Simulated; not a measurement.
# CaS, a composed functional: a self-consistent calculation at fixed positions

Program: an electronic-structure code (development build), plane waves with its own PAW datasets. The cell is a known structure type with other elements put in, at an estimated volume. It was generated, and needn't be a real material.

## Input

Lengths are in Å, energies in eV and positions fractional. Keys for the starting density, mixing and convergence are left out.

```yaml
crystal:
  lattice:
    - [0.0, 2.839123, 2.839123]
    - [2.839123, 0.0, 2.839123]
    - [2.839123, 2.839123, 0.0]
  atoms:
    - { symbol: Ca, position: [0.0, 0.0, 0.0] }
    - { symbol: S, position: [0.5, 0.5, 0.5] }
kpoints:
  mp_grid: { grid: [3, 3, 3], shift: [0, 0, 0] }
magnetization:
  spin_polarized: false
scf:
  occupations: { method: fermi_dirac, width: 0.0158 }
hamiltonian:
  pseudopotentials: { kind: paw }
  xc:
    exchange: hjs_pbesol
    correlation: pbesol
    exx: { coeff: 0.197, omega: 0.199 }
basis:
  ecutwfc: 420
```

## Result

The hybrid ran on the mesh above. Its free energy and density were then corrected to a 6×6×6 mesh, by adding the change that a PBEsol run showed between the two meshes.

- Free energy: -2693.6380 eV per cell, -1346.8190 eV per atom (its zero depends on the PAW datasets)
- Valence electrons: 16
- k-points at the start of the run: 4
- Spin: not polarised

Electrons near each atom are the smooth valence density's integral over a sphere (radii in Å: Ca 1.40, S 1.32). The spheres may overlap, only waves up to 11 Å⁻¹ are summed, and the values aren't ionic charges.

| Atom | Electrons |
|---|---|
| Ca 1 | 8.45 |
| S 2 | 5.41 |

Long-wave Fourier components of the smooth valence density, as its integral over the cell times exp(-iG·r), in electrons:

| h k l | d, Å | Re | Im |
|---|---|---|---|
| 0 0 1 | 3.278 | 2.89 | 0.00 |
| 0 1 0 | 3.278 | 2.89 | 0.00 |
| 1 0 0 | 3.278 | 2.89 | 0.00 |
| 1 1 1 | 3.278 | 2.89 | 0.00 |
| 0 1 1 | 2.839 | 7.78 | 0.00 |
| 1 0 1 | 2.839 | 7.78 | 0.00 |
| 1 1 0 | 2.839 | 7.78 | 0.00 |
| 0 1 -1 | 2.008 | 4.37 | 0.00 |
| 1 0 -1 | 2.008 | 4.37 | 0.00 |
| 1 1 2 | 2.008 | 4.37 | 0.00 |
| 1 2 1 | 2.008 | 4.37 | 0.00 |
| 1 -1 0 | 2.008 | 4.37 | 0.00 |
| 2 1 1 | 2.008 | 4.37 | 0.00 |
| 0 1 2 | 1.712 | 2.52 | 0.00 |

This state isn't known to be the ground state.
